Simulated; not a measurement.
# As4Ti4, r2SCAN: a self-consistent calculation at fixed positions

Program: an electronic-structure code (development build), plane waves with its own PAW datasets. The cell is strained, with displaced atoms. It was generated, and needn't be a real material.

## Input

Lengths are in Å, energies in eV and positions fractional. Keys for the starting density, mixing and convergence are left out.

```yaml
crystal:
  lattice:
    - [1.829208, 2.94075, -0.024525]
    - [-1.817003, 2.933703, -0.074315]
    - [0.167785, -0.192302, 11.960432]
  atoms:
    - { symbol: As, position: [0.969673, 0.04065, 0.027895] }
    - { symbol: As, position: [0.966072, 0.928392, 0.507159] }
    - { symbol: As, position: [0.263156, 0.407828, 0.758096] }
    - { symbol: As, position: [0.694233, 0.67173, 0.251174] }
    - { symbol: Ti, position: [0.33525, 0.353638, 0.143568] }
    - { symbol: Ti, position: [0.59188, 0.626542, 0.624127] }
    - { symbol: Ti, position: [0.338252, 0.385649, 0.370771] }
    - { symbol: Ti, position: [0.576001, 0.70379, 0.859572] }
kpoints:
  mp_grid: { grid: [6, 6, 2], shift: [0.5, 0.5, 0.0] }
magnetization:
  spin_polarized: false
scf:
  occupations: { method: fermi_dirac }
  lower_state_search: "off"
hamiltonian:
  pseudopotentials: { kind: paw }
  xc: r2scan
basis:
  ecutwfc: 500
```

## Result

- Free energy: -29480.3488 eV per cell, -3685.0436 eV per atom (its zero depends on the PAW datasets)
- Energy extrapolated to zero smearing: -29480.2586 eV per cell
- Valence electrons: 108
- k-points at the start of the run: 36
- Spin: not polarised

Electrons near each atom are the smooth valence density's integral over a sphere (radii in Å: As 1.40, Ti 1.40). The spheres may overlap, only waves up to 11 Å⁻¹ are summed, and the values aren't ionic charges.

| Atom | Electrons |
|---|---|
| As 1 | 14.43 |
| As 2 | 14.62 |
| As 3 | 14.87 |
| As 4 | 14.80 |
| Ti 5 | 11.52 |
| Ti 6 | 11.27 |
| Ti 7 | 11.24 |
| Ti 8 | 11.26 |

Long-wave Fourier components of the smooth valence density, as its integral over the cell times exp(-iG·r), in electrons:

| h k l | d, Å | Re | Im |
|---|---|---|---|
| 0 0 1 | 11.952 | -1.23 | -2.31 |
| 0 0 2 | 5.976 | -5.68 | -4.20 |
| 0 0 3 | 3.984 | -5.96 | -3.16 |
| 1 0 0 | 3.103 | -4.95 | -1.81 |
| 0 1 0 | 3.091 | -11.9 | 6.99 |
| 0 1 -1 | 3.022 | 6.95 | -4.22 |
| 1 0 1 | 3.008 | 5.43 | -3.45 |
| 1 0 -1 | 2.999 | -4.53 | 1.06 |
| 0 0 4 | 2.988 | 10.2 | -11.3 |
| 0 1 1 | 2.963 | 0.17 | -9.54 |
| 1 1 0 | 2.936 | 2.72 | 6.56 |
| 1 1 -1 | 2.873 | -5.09 | -9.82 |
| 1 1 1 | 2.830 | 3.04 | -2.92 |
| 0 1 -2 | 2.792 | 34.1 | 2.03 |

This state isn't known to be the ground state.
